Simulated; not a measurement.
# W2O4, PBE +U: a self-consistent calculation at fixed positions

Program: an electronic-structure code (development build), plane waves with its own PAW datasets. The cell is a known structure type with other elements put in, at an estimated volume. It was generated, and needn't be a real material.

## Input

Lengths are in Å, energies in eV and positions fractional. Keys for the starting density, mixing and convergence are left out.

```yaml
crystal:
  lattice:
    - [4.73252477, 0.0, 0.0]
    - [0.0, 4.73252477, 0.0]
    - [0.0, 0.0, 3.1109331]
  atoms:
    - { symbol: W, position: [0.0, 0.0, 0.0], spin: 2.0 }
    - { symbol: W, position: [0.5, 0.5, 0.5], spin: 2.0 }
    - { symbol: O, position: [0.304, 0.304, 0.0] }
    - { symbol: O, position: [0.696, 0.696, 0.0] }
    - { symbol: O, position: [0.804, 0.196, 0.5] }
    - { symbol: O, position: [0.196, 0.804, 0.5] }
kpoints:
  mp_grid: { grid: [4, 4, 6], shift: [0.0, 0.0, 0.5] }
magnetization:
  spin_polarized: true
scf:
  occupations: { method: fermi_dirac }
hamiltonian:
  pseudopotentials: { kind: paw }
  xc: pbe
  hubbard:
    projectors: all-electron-ortho-atomic
    sites: [{ species: W, l: d, u_eff: 2.78 }]
basis:
  ecutwfc: 420
```

## Result

- Free energy: -23034.2198 eV per cell, -3839.0366 eV per atom (its zero depends on the PAW datasets)
- Energy extrapolated to zero smearing: -23034.1998 eV per cell
- Valence electrons: 52
- k-points at the start of the run: 18
- Spin: collinear
- Total spin moment of the cell: about 4.0 μB

Electrons near each atom are the smooth valence density's integral over a sphere (radii in Å: W 1.40, O 0.95). The spheres may overlap, only waves up to 11 Å⁻¹ are summed, and the values aren't ionic charges. The spin moments are the program's own, from other spheres that don't overlap.

| Atom | Electrons | Spin moment, μB |
|---|---|---|
| W 1 | 12.81 | 1.04 |
| W 2 | 12.81 | 1.04 |
| O 3 | 5.82 | -0.02 |
| O 4 | 5.82 | -0.02 |
| O 5 | 5.82 | -0.02 |
| O 6 | 5.82 | -0.02 |

Long-wave Fourier components of the smooth valence density, as its integral over the cell times exp(-iG·r), in electrons:

| h k l | d, Å | Re | Im |
|---|---|---|---|
| 1 1 0 | 3.346 | 18.2 | 0.00 |
| 1 -1 0 | 3.346 | 18.2 | 0.00 |
| 0 1 1 | 2.600 | 6.78 | 0.00 |
| 0 1 -1 | 2.600 | 6.78 | 0.00 |
| 1 0 1 | 2.600 | 6.78 | 0.00 |
| 1 0 -1 | 2.600 | 6.78 | 0.00 |
| 0 2 0 | 2.366 | -0.75 | 0.00 |
| 2 0 0 | 2.366 | -0.75 | 0.00 |
| 1 1 1 | 2.279 | -12.6 | 0.00 |
| 1 1 -1 | 2.279 | -12.6 | 0.00 |
| 1 -1 1 | 2.279 | 12.6 | 0.00 |
| 1 -1 -1 | 2.279 | 12.6 | 0.00 |
| 1 2 0 | 2.116 | 7.80 | 0.00 |
| 1 -2 0 | 2.116 | -7.80 | 0.00 |

This state isn't known to be the ground state.
